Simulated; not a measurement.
# NiNaCs2F6, PBE +U: a self-consistent calculation at fixed positions

Program: an electronic-structure code (development build), plane waves with its own PAW datasets. The cell is a known structure type with other elements put in, at an estimated volume. It was generated, and needn't be a real material.

## Input

Lengths are in Å, energies in eV and positions fractional. Keys for the starting density, mixing and convergence are left out.

```yaml
crystal:
  lattice:
    - [0.0, 4.1435521, 4.1435521]
    - [4.1435521, 0.0, 4.1435521]
    - [4.1435521, 4.1435521, 0.0]
  atoms:
    - { symbol: Ni, position: [0.0, 0.0, 0.0], spin: 3.0 }
    - { symbol: Na, position: [0.5, 0.5, 0.5] }
    - { symbol: Cs, position: [0.25, 0.25, 0.25] }
    - { symbol: Cs, position: [0.75, 0.75, 0.75] }
    - { symbol: F, position: [0.778746344, 0.221253656, 0.221253656] }
    - { symbol: F, position: [0.221253656, 0.778746344, 0.778746344] }
    - { symbol: F, position: [0.221253656, 0.778746344, 0.221253656] }
    - { symbol: F, position: [0.778746344, 0.221253656, 0.778746344] }
    - { symbol: F, position: [0.221253656, 0.221253656, 0.778746344] }
    - { symbol: F, position: [0.778746344, 0.778746344, 0.221253656] }
kpoints:
  mp_grid: { grid: [4, 4, 4], shift: [0.0, 0.0, 0.0] }
magnetization:
  spin_polarized: true
scf:
  occupations: { method: gaussian, width: 0.0454 }
hamiltonian:
  pseudopotentials: { kind: paw }
  xc: pbe
  hubbard:
    projectors: all-electron-ortho-atomic
    sites: [{ species: Ni, l: d, u_eff: 5.78 }]
basis:
  ecutwfc: 420
```

## Result

- Free energy: -23521.7702 eV per cell, -2352.1770 eV per atom (its zero depends on the PAW datasets)
- Energy extrapolated to zero smearing: -23521.7702 eV per cell
- Valence electrons: 87
- k-points at the start of the run: 36 (the crystal's symmetry wasn't imposed)
- Spin: collinear
- Total spin moment of the cell: about 1.0 μB

Electrons near each atom are the smooth valence density's integral over a sphere (radii in Å: Ni 1.38, Na 1.40, Cs 1.40, F 0.96). The spheres may overlap, only waves up to 11 Å⁻¹ are summed, and the values aren't ionic charges. The spin moments are the program's own, from other spheres that don't overlap.

| Atom | Electrons | Spin moment, μB |
|---|---|---|
| Ni 1 | 19.13 | 0.87 |
| Na 2 | 8.39 | 0.00 |
| Cs 3 | 6.76 | 0.00 |
| Cs 4 | 6.76 | 0.00 |
| F 5 | 6.75 | 0.04 |
| F 6 | 6.75 | 0.04 |
| F 7 | 6.75 | 0.04 |
| F 8 | 6.75 | 0.04 |
| F 9 | 6.72 | -0.04 |
| F 10 | 6.72 | -0.04 |

Eigenvalues of the Hubbard occupation matrices (spin up; spin down):

- Ni 1 3d: 0.44 1.00 1.00 1.00 1.00; 0.25 0.31 1.00 1.00 1.00

Long-wave Fourier components of the smooth valence density, as the integral over the cell of the density times exp(-iG·r), in electrons:

| h k l | d, Å | Re | Im |
|---|---|---|---|
| 0 0 1 | 4.785 | 14.8 | 0.00 |
| 0 1 0 | 4.785 | 14.8 | 0.00 |
| 1 0 0 | 4.785 | 14.8 | 0.00 |
| 1 1 1 | 4.785 | 14.8 | 0.00 |
| 0 1 1 | 4.144 | 25.7 | 0.00 |
| 1 0 1 | 4.144 | 25.7 | 0.00 |
| 1 1 0 | 4.144 | 25.9 | 0.00 |
| 0 1 -1 | 2.930 | 16.0 | 0.00 |
| 1 0 -1 | 2.930 | 16.0 | 0.00 |
| 1 1 2 | 2.930 | 15.8 | 0.00 |
| 1 2 1 | 2.930 | 16.0 | 0.00 |
| 1 -1 0 | 2.930 | 15.8 | 0.00 |
| 2 1 1 | 2.930 | 16.0 | 0.00 |
| 1 1 -1 | 2.499 | 4.47 | 0.00 |

This state isn't known to be the ground state.
